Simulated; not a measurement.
# Rh4Au12, a composed functional: a self-consistent calculation at fixed positions

Program: an electronic-structure code (development build), plane waves with its own PAW datasets. The cell is a known structure type with other elements put in, then strained and with its atoms displaced. It was generated, and needn't be a real material.

## Input

Lengths are in Å, energies in eV and positions fractional. Keys for the starting density, mixing and convergence are left out.

```yaml
crystal:
  lattice:
    - [-4.147473, 4.137271, 4.040312]
    - [4.216086, -4.193097, 4.164751]
    - [4.079825, 4.125449, -4.096138]
  atoms:
    - { symbol: Rh, position: [0.496302, 0.495258, 0.497739] }
    - { symbol: Rh, position: [0.989884, 0.00021, 0.498478] }
    - { symbol: Rh, position: [0.500348, 0.998559, 0.998692] }
    - { symbol: Rh, position: [0.006769, 0.510297, 0.001994] }
    - { symbol: Au, position: [0.498213, 0.156426, 0.353682] }
    - { symbol: Au, position: [0.805291, 0.160989, 0.660219] }
    - { symbol: Au, position: [0.508284, 0.851747, 0.651882] }
    - { symbol: Au, position: [0.181591, 0.849833, 0.338673] }
    - { symbol: Au, position: [0.338139, 0.497513, 0.14177] }
    - { symbol: Au, position: [0.647001, 0.797915, 0.138135] }
    - { symbol: Au, position: [0.657402, 0.497944, 0.830806] }
    - { symbol: Au, position: [0.336878, 0.173752, 0.843998] }
    - { symbol: Au, position: [0.156905, 0.348649, 0.498216] }
    - { symbol: Au, position: [0.145835, 0.641344, 0.804039] }
    - { symbol: Au, position: [0.851621, 0.654324, 0.502715] }
    - { symbol: Au, position: [0.842454, 0.333323, 0.183433] }
kpoints:
  mp_grid: { grid: [3, 3, 3], shift: [0.5, 0.5, 0.0] }
magnetization:
  spin_polarized: false
scf:
  occupations: { method: fermi_dirac, width: 0.143 }
  lower_state_search: "off"
hamiltonian:
  pseudopotentials: { kind: paw }
  xc: { exchange: slater, correlation: lyp }
basis:
  ecutwfc: 420
```

## Result

- Free energy: -177974.2759 eV per cell, -11123.3922 eV per atom (its zero depends on the PAW datasets)
- Energy extrapolated to zero smearing: -177973.7944 eV per cell
- Valence electrons: 296
- k-points at the start of the run: 14
- Spin: not polarised

Electrons near each atom are the smooth valence density's integral over a sphere (radii in Å: Rh 1.40, Au 1.40). The spheres may overlap, only waves up to 11 Å⁻¹ are summed, and the values aren't ionic charges.

| Atom | Electrons |
|---|---|
| Rh 1 | 17.30 |
| Rh 2 | 17.13 |
| Rh 3 | 17.23 |
| Rh 4 | 17.45 |
| Au 5 | 18.24 |
| Au 6 | 18.29 |
| Au 7 | 18.18 |
| Au 8 | 18.23 |
| Au 9 | 18.22 |
| Au 10 | 18.20 |
| Au 11 | 18.27 |
| Au 12 | 18.18 |
| Au 13 | 18.26 |
| Au 14 | 18.33 |
| Au 15 | 18.18 |
| Au 16 | 18.22 |

Long-wave Fourier components of the smooth valence density, as its integral over the cell times exp(-iG·r), in electrons:

| h k l | d, Å | Re | Im |
|---|---|---|---|
| 1 -1 0 | 5.901 | -22.1 | -0.26 |
| 0 1 0 | 5.881 | -20.5 | -1.14 |
| 0 1 -1 | 5.860 | -19.9 | 3.69 |
| 0 0 1 | 5.806 | -19.5 | 3.13 |
| 1 0 -1 | 5.785 | -16.6 | -0.57 |
| 1 0 0 | 5.783 | -18.6 | 0.20 |
| 1 -1 -1 | 4.147 | -37.0 | 5.04 |
| 1 -1 1 | 4.131 | -36.3 | 1.27 |
| 1 1 -1 | 4.102 | -36.6 | 1.17 |
| 1 -2 0 | 3.423 | -15.7 | -4.63 |
| 1 -2 1 | 3.414 | -15.6 | -0.67 |
| 0 2 -1 | 3.402 | -18.4 | -8.53 |
| 0 1 1 | 3.370 | -15.3 | 1.31 |
| 2 -1 -1 | 3.370 | -17.6 | -1.31 |

This state isn't known to be the ground state.
